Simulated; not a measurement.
# Sr7Ti4O16, r2SCAN: a self-consistent calculation at fixed positions

Program: an electronic-structure code (development build), plane waves with its own PAW datasets. The cell is a crystal's, with a point defect. It was generated, and needn't be a real material.

## Input

Lengths are in Å, energies in eV and positions fractional. Keys for the starting density, mixing and convergence are left out.

```yaml
crystal:
  lattice:
    - [3.987685, 7.751371, 0.047374]
    - [7.948887, 0.013242, -0.079733]
    - [2.055197, 1.868744, -6.4362]
  atoms:
    - { symbol: Sr, position: [0.179087, 0.093212, 0.291223] }
    - { symbol: Sr, position: [0.179826, 0.587603, 0.284804] }
    - { symbol: Sr, position: [0.673758, 0.337907, 0.286682] }
    - { symbol: Sr, position: [0.680365, 0.831379, 0.299867] }
    - { symbol: Sr, position: [0.318885, 0.157082, 0.716419] }
    - { symbol: Sr, position: [0.321692, 0.660901, 0.717494] }
    - { symbol: Sr, position: [0.823181, 0.913877, 0.716228] }
    - { symbol: Ti, position: [0.989454, 0.001226, 0.005245] }
    - { symbol: Ti, position: [0.992314, 0.499768, 0.003926] }
    - { symbol: Ti, position: [0.499394, 0.256012, 0.998185] }
    - { symbol: Ti, position: [0.495399, 0.751149, 0.002039] }
    - { symbol: O, position: [0.249817, 0.372352, 0.998474] }
    - { symbol: O, position: [0.24929, 0.873768, 0.996161] }
    - { symbol: O, position: [0.751844, 0.133798, 0.993004] }
    - { symbol: O, position: [0.748326, 0.627765, 0.999221] }
    - { symbol: O, position: [0.998513, 0.243108, 0.001435] }
    - { symbol: O, position: [0.997535, 0.754409, 0.997236] }
    - { symbol: O, position: [0.502174, 0.000682, 0.998344] }
    - { symbol: O, position: [0.501685, 0.501392, 0.001856] }
    - { symbol: O, position: [0.075973, 0.031041, 0.69943] }
    - { symbol: O, position: [0.073118, 0.532608, 0.692824] }
    - { symbol: O, position: [0.573863, 0.289553, 0.693326] }
    - { symbol: O, position: [0.579326, 0.793339, 0.689062] }
    - { symbol: O, position: [0.423121, 0.211179, 0.303184] }
    - { symbol: O, position: [0.422477, 0.707356, 0.299435] }
    - { symbol: O, position: [0.922121, 0.462918, 0.30126] }
    - { symbol: O, position: [0.926981, 0.958093, 0.3084] }
kpoints:
  mp_grid: { grid: [3, 3, 3], shift: [0.5, 0.0, 0.0] }
magnetization:
  spin_polarized: false
scf:
  occupations: { method: fermi_dirac }
  lower_state_search: "off"
hamiltonian:
  pseudopotentials: { kind: paw }
  xc: r2scan
basis:
  ecutwfc: 500
```

## Result

- Free energy: -44042.3448 eV per cell, -1631.1980 eV per atom (its zero depends on the PAW datasets)
- Energy extrapolated to zero smearing: -44042.0921 eV per cell
- Valence electrons: 214
- k-points at the start of the run: 14
- Spin: not polarised

Electrons near each atom are the smooth valence density's integral over a sphere (radii in Å: Sr 1.40, Ti 1.40, O 0.95). The spheres may overlap, only waves up to 11 Å⁻¹ are summed, and the values aren't ionic charges.

| Atom | Electrons |
|---|---|
| Sr 1 | 8.03 |
| Sr 2 | 8.04 |
| Sr 3 | 8.03 |
| Sr 4 | 8.03 |
| Sr 5 | 8.04 |
| Sr 6 | 8.04 |
| Sr 7 | 8.04 |
| Ti 8 | 12.11 |
| Ti 9 | 11.89 |
| Ti 10 | 11.93 |
| Ti 11 | 11.99 |
| O 12 | 5.77 |
| O 13 | 5.78 |
| O 14 | 5.77 |
| O 15 | 5.75 |
| O 16 | 5.71 |
| O 17 | 5.77 |
| O 18 | 5.75 |
| O 19 | 5.75 |
| O 20 | 5.62 |
| O 21 | 5.59 |
| O 22 | 5.62 |
| O 23 | 5.61 |
| O 24 | 5.67 |
| O 25 | 5.68 |
| O 26 | 5.62 |
| O 27 | 5.67 |

Long-wave Fourier components of the smooth valence density, as its integral over the cell times exp(-iG·r), in electrons:

| h k l | d, Å | Re | Im |
|---|---|---|---|
| 1 0 0 | 7.461 | -3.52 | -6.54 |
| 0 1 0 | 6.968 | 6.66 | 4.14 |
| 1 1 0 | 6.528 | 0.14 | 7.76 |
| 0 0 1 | 6.436 | 58.8 | -7.59 |
| 1 1 1 | 5.856 | -5.38 | -2.59 |
| 1 0 1 | 5.686 | 7.09 | -1.46 |
| 0 1 1 | 5.166 | -5.32 | 5.89 |
| 0 1 -1 | 4.385 | 1.49 | -8.02 |
| 1 0 -1 | 4.332 | -4.51 | 4.20 |
| 1 -1 0 | 4.317 | 6.57 | 3.05 |
| 2 1 1 | 4.197 | -0.88 | -5.53 |
| 2 1 0 | 4.008 | -6.21 | 2.20 |
| 1 1 -1 | 3.891 | 7.87 | -0.89 |
| 1 2 1 | 3.819 | 31.4 | 5.34 |

This state isn't known to be the ground state.
